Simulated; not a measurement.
# CuSi7C8, PBE +U: a self-consistent calculation at fixed positions

Program: an electronic-structure code (development build), plane waves with its own PAW datasets. The cell is a crystal's, with a point defect. It was generated, and needn't be a real material.

## Input

Lengths are in Å, energies in eV and positions fractional. Keys for the starting density, mixing and convergence are left out.

```yaml
crystal:
  lattice:
    - [0.0, 4.34452905, 4.34452905]
    - [4.34452905, 0.0, 4.34452905]
    - [4.34452905, 4.34452905, 0.0]
  atoms:
    - { symbol: Cu, position: [0.0, 0.0, 0.0], spin: 2.0 }
    - { symbol: Si, position: [0.0, 0.0, 0.5] }
    - { symbol: Si, position: [0.0, 0.5, 0.0] }
    - { symbol: Si, position: [0.0, 0.5, 0.5] }
    - { symbol: Si, position: [0.5, 0.0, 0.0] }
    - { symbol: Si, position: [0.5, 0.0, 0.5] }
    - { symbol: Si, position: [0.5, 0.5, 0.0] }
    - { symbol: Si, position: [0.5, 0.5, 0.5] }
    - { symbol: C, position: [0.125, 0.125, 0.125] }
    - { symbol: C, position: [0.125, 0.125, 0.625] }
    - { symbol: C, position: [0.125, 0.625, 0.125] }
    - { symbol: C, position: [0.125, 0.625, 0.625] }
    - { symbol: C, position: [0.625, 0.125, 0.125] }
    - { symbol: C, position: [0.625, 0.125, 0.625] }
    - { symbol: C, position: [0.625, 0.625, 0.125] }
    - { symbol: C, position: [0.625, 0.625, 0.625] }
kpoints:
  mp_grid: { grid: [4, 4, 4], shift: [0.0, 0.0, 0.0] }
magnetization:
  spin_polarized: true
scf:
  occupations: { method: fermi_dirac, width: 0.0141 }
hamiltonian:
  pseudopotentials: { kind: paw }
  xc: pbe
  hubbard:
    projectors: all-electron-ortho-atomic
    sites: [{ species: Cu, l: d, u_eff: 6.45 }]
basis:
  ecutwfc: 420
total_charge: -1
```

## Result

- Free energy: -13069.5068 eV per cell, -816.8442 eV per atom (its zero depends on the PAW datasets)
- Energy extrapolated to zero smearing: -13069.5058 eV per cell
- Valence electrons: 80
- k-points at the start of the run: 8
- Spin: collinear
- Total spin moment of the cell: about 0.4 μB

Electrons near each atom are the smooth valence density's integral over a sphere (radii in Å: Cu 1.40, Si 1.40, C 1.06). The spheres may overlap, only waves up to 11 Å⁻¹ are summed, and the values aren't ionic charges. The spin moments are the program's own, from other spheres that don't overlap.

| Atom | Electrons | Spin moment, μB |
|---|---|---|
| Cu 1 | 19.92 | 0.05 |
| Si 2 | 4.62 | 0.00 |
| Si 3 | 4.62 | 0.00 |
| Si 4 | 4.62 | 0.00 |
| Si 5 | 4.62 | 0.00 |
| Si 6 | 4.62 | 0.00 |
| Si 7 | 4.62 | 0.00 |
| Si 8 | 4.60 | 0.00 |
| C 9 | 4.19 | 0.04 |
| C 10 | 4.19 | 0.04 |
| C 11 | 4.19 | 0.04 |
| C 12 | 4.30 | 0.00 |
| C 13 | 4.19 | 0.04 |
| C 14 | 4.30 | 0.00 |
| C 15 | 4.30 | 0.00 |
| C 16 | 4.30 | 0.00 |

Eigenvalues of the Hubbard occupation matrices (spin up; spin down):

- Cu 1 3d: 0.94 0.94 0.94 0.99 0.99; 0.93 0.93 0.93 0.99 0.99

Long-wave Fourier components of the smooth valence density, as its integral over the cell times exp(-iG·r), in electrons:

| h k l | d, Å | Re | Im |
|---|---|---|---|
| 0 0 1 | 5.017 | 14.7 | -0.05 |
| 0 1 0 | 5.017 | 14.7 | -0.05 |
| 1 0 0 | 5.017 | 14.7 | -0.05 |
| 1 1 1 | 5.017 | 14.7 | 0.05 |
| 0 1 1 | 4.345 | 14.4 | 0.00 |
| 1 0 1 | 4.345 | 14.4 | 0.00 |
| 1 1 0 | 4.345 | 14.4 | 0.00 |
| 0 1 -1 | 3.072 | 13.6 | 0.00 |
| 1 0 -1 | 3.072 | 13.6 | 0.00 |
| 1 1 2 | 3.072 | 13.6 | 0.00 |
| 1 2 1 | 3.072 | 13.6 | 0.00 |
| 1 -1 0 | 3.072 | 13.6 | 0.00 |
| 2 1 1 | 3.072 | 13.6 | 0.00 |
| 0 1 2 | 2.620 | 13.0 | 0.10 |

This state isn't known to be the ground state.
